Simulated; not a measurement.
# PtCdC6N6, a composed functional: a self-consistent calculation at fixed positions

Program: an electronic-structure code (development build), plane waves with its own PAW datasets. The cell matches entry 4100924 of the Crystallography Open Database, at 1.000 times its volume per atom.

## Input

Lengths are in Å, energies in eV and positions fractional. Keys for the starting density, mixing and convergence are left out.

```yaml
crystal:
  lattice:
    - [0.0, 5.47105, 5.47105]
    - [5.47105, 0.0, 5.47105]
    - [5.47105, 5.47105, 0.0]
  atoms:
    - { symbol: Pt, position: [0.0, 0.0, 0.0] }
    - { symbol: Cd, position: [0.5, 0.5, 0.5] }
    - { symbol: C, position: [0.8144, 0.1856, 0.1856] }
    - { symbol: C, position: [0.1856, 0.8144, 0.1856] }
    - { symbol: C, position: [0.1856, 0.8144, 0.8144] }
    - { symbol: C, position: [0.8144, 0.1856, 0.8144] }
    - { symbol: C, position: [0.1856, 0.1856, 0.8144] }
    - { symbol: C, position: [0.8144, 0.8144, 0.1856] }
    - { symbol: "N", position: [0.7143, 0.2857, 0.2857] }
    - { symbol: "N", position: [0.2857, 0.7143, 0.2857] }
    - { symbol: "N", position: [0.2857, 0.7143, 0.7143] }
    - { symbol: "N", position: [0.7143, 0.2857, 0.7143] }
    - { symbol: "N", position: [0.2857, 0.2857, 0.7143] }
    - { symbol: "N", position: [0.7143, 0.7143, 0.2857] }
kpoints:
  mp_grid: { grid: [3, 3, 3], shift: [0.0, 0.0, 0.0] }
magnetization:
  spin_polarized: false
scf:
  occupations: { method: fermi_dirac }
  lower_state_search: "off"
hamiltonian:
  pseudopotentials: { kind: paw }
  xc: { exchange: r2scan, correlation: pbe }
basis:
  ecutwfc: 500
```

## Result

- Free energy: -24616.4218 eV per cell, -1758.3158 eV per atom (its zero depends on the PAW datasets)
- Energy extrapolated to zero smearing: -24616.4218 eV per cell
- Valence electrons: 92
- k-points at the start of the run: 4
- Spin: not polarised

Electrons near each atom are the smooth valence density's integral over a sphere (radii in Å: Pt 1.40, Cd 1.40, C 1.06, N 1.02). The spheres may overlap, only waves up to 11 Å⁻¹ are summed, and the values aren't ionic charges.

| Atom | Electrons |
|---|---|
| Pt 1 | 17.71 |
| Cd 2 | 18.58 |
| C 3 | 4.94 |
| C 4 | 4.94 |
| C 5 | 4.94 |
| C 6 | 4.94 |
| C 7 | 4.94 |
| C 8 | 4.94 |
| N 9 | 5.51 |
| N 10 | 5.51 |
| N 11 | 5.51 |
| N 12 | 5.51 |
| N 13 | 5.51 |
| N 14 | 5.51 |

Long-wave Fourier components of the smooth valence density, as its integral over the cell times exp(-iG·r), in electrons:

| h k l | d, Å | Re | Im |
|---|---|---|---|
| 0 0 1 | 6.317 | -0.21 | 0.00 |
| 0 1 0 | 6.317 | -0.21 | 0.00 |
| 1 0 0 | 6.317 | -0.21 | 0.00 |
| 1 1 1 | 6.317 | -0.21 | 0.00 |
| 0 1 1 | 5.471 | 50.9 | 0.00 |
| 1 0 1 | 5.471 | 50.9 | 0.00 |
| 1 1 0 | 5.471 | 50.9 | 0.00 |
| 0 1 -1 | 3.869 | 19.8 | 0.00 |
| 1 0 -1 | 3.869 | 19.8 | 0.00 |
| 1 1 2 | 3.869 | 19.8 | 0.00 |
| 1 2 1 | 3.869 | 19.8 | 0.00 |
| 1 -1 0 | 3.869 | 19.8 | 0.00 |
| 2 1 1 | 3.869 | 19.8 | 0.00 |
| 0 1 2 | 3.299 | -2.03 | 0.00 |

This state isn't known to be the ground state.
